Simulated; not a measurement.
# S2Ba2C2, PBE: a self-consistent calculation at fixed positions

Program: an electronic-structure code (development build), plane waves with its own PAW datasets. The cell is a known structure type with other elements put in, at an estimated volume. It was generated, and needn't be a real material.

## Input

Lengths are in Å, energies in eV and positions fractional. Keys for the starting density, mixing and convergence are left out.

```yaml
crystal:
  lattice:
    - [4.393911, 0.0, 0.0]
    - [-2.196955, 3.805242, 0.0]
    - [0.0, 0.0, 8.78511]
  atoms:
    - { symbol: S, position: [0.3333, 0.6667, 0.25] }
    - { symbol: S, position: [0.6666, 0.3333, 0.75] }
    - { symbol: Ba, position: [0.0, 0.0, 0.0] }
    - { symbol: Ba, position: [0.0, 0.0, 0.5] }
    - { symbol: C, position: [0.3333, 0.6667, 0.75] }
    - { symbol: C, position: [0.6666, 0.3333, 0.25] }
kpoints:
  mp_grid: { grid: [5, 5, 2], shift: [0.0, 0.0, 0.0] }
magnetization:
  spin_polarized: false
scf:
  occupations: { method: fermi_dirac }
  lower_state_search: "off"
hamiltonian:
  pseudopotentials: { kind: paw }
  xc: pbe
basis:
  ecutwfc: 420
```

## Result

- Free energy: -14201.9550 eV per cell, -2366.9925 eV per atom (its zero depends on the PAW datasets)
- Energy extrapolated to zero smearing: -14201.9022 eV per cell
- Valence electrons: 40
- k-points at the start of the run: 18
- Spin: not polarised

Electrons near each atom are the smooth valence density's integral over a sphere (radii in Å: S 1.32, Ba 1.40, C 1.06). The spheres may overlap, only waves up to 11 Å⁻¹ are summed, and the values aren't ionic charges.

| Atom | Electrons |
|---|---|
| S 1 | 5.12 |
| S 2 | 5.12 |
| Ba 3 | 7.34 |
| Ba 4 | 7.34 |
| C 5 | 3.11 |
| C 6 | 3.11 |

Long-wave Fourier components of the smooth valence density, as its integral over the cell times exp(-iG·r), in electrons:

| h k l | d, Å | Re | Im |
|---|---|---|---|
| 0 0 2 | 4.393 | -2.80 | 0.00 |
| 0 1 0 | 3.805 | 3.20 | 0.00 |
| 1 -1 0 | 3.805 | 3.20 | 0.00 |
| 1 0 0 | 3.805 | 3.20 | 0.00 |
| 0 1 1 | 3.492 | 1.04 | 0.00 |
| 0 1 -1 | 3.492 | -1.04 | 0.00 |
| 1 -1 1 | 3.492 | 1.04 | 0.00 |
| 1 -1 -1 | 3.492 | -1.04 | 0.00 |
| 1 0 1 | 3.492 | -1.04 | 0.00 |
| 1 0 -1 | 3.492 | 1.04 | 0.00 |
| 0 1 2 | 2.876 | 10.8 | 0.00 |
| 0 1 -2 | 2.876 | 10.8 | 0.00 |
| 1 -1 2 | 2.876 | 10.8 | 0.00 |
| 1 -1 -2 | 2.876 | 10.8 | 0.00 |

This state isn't known to be the ground state.
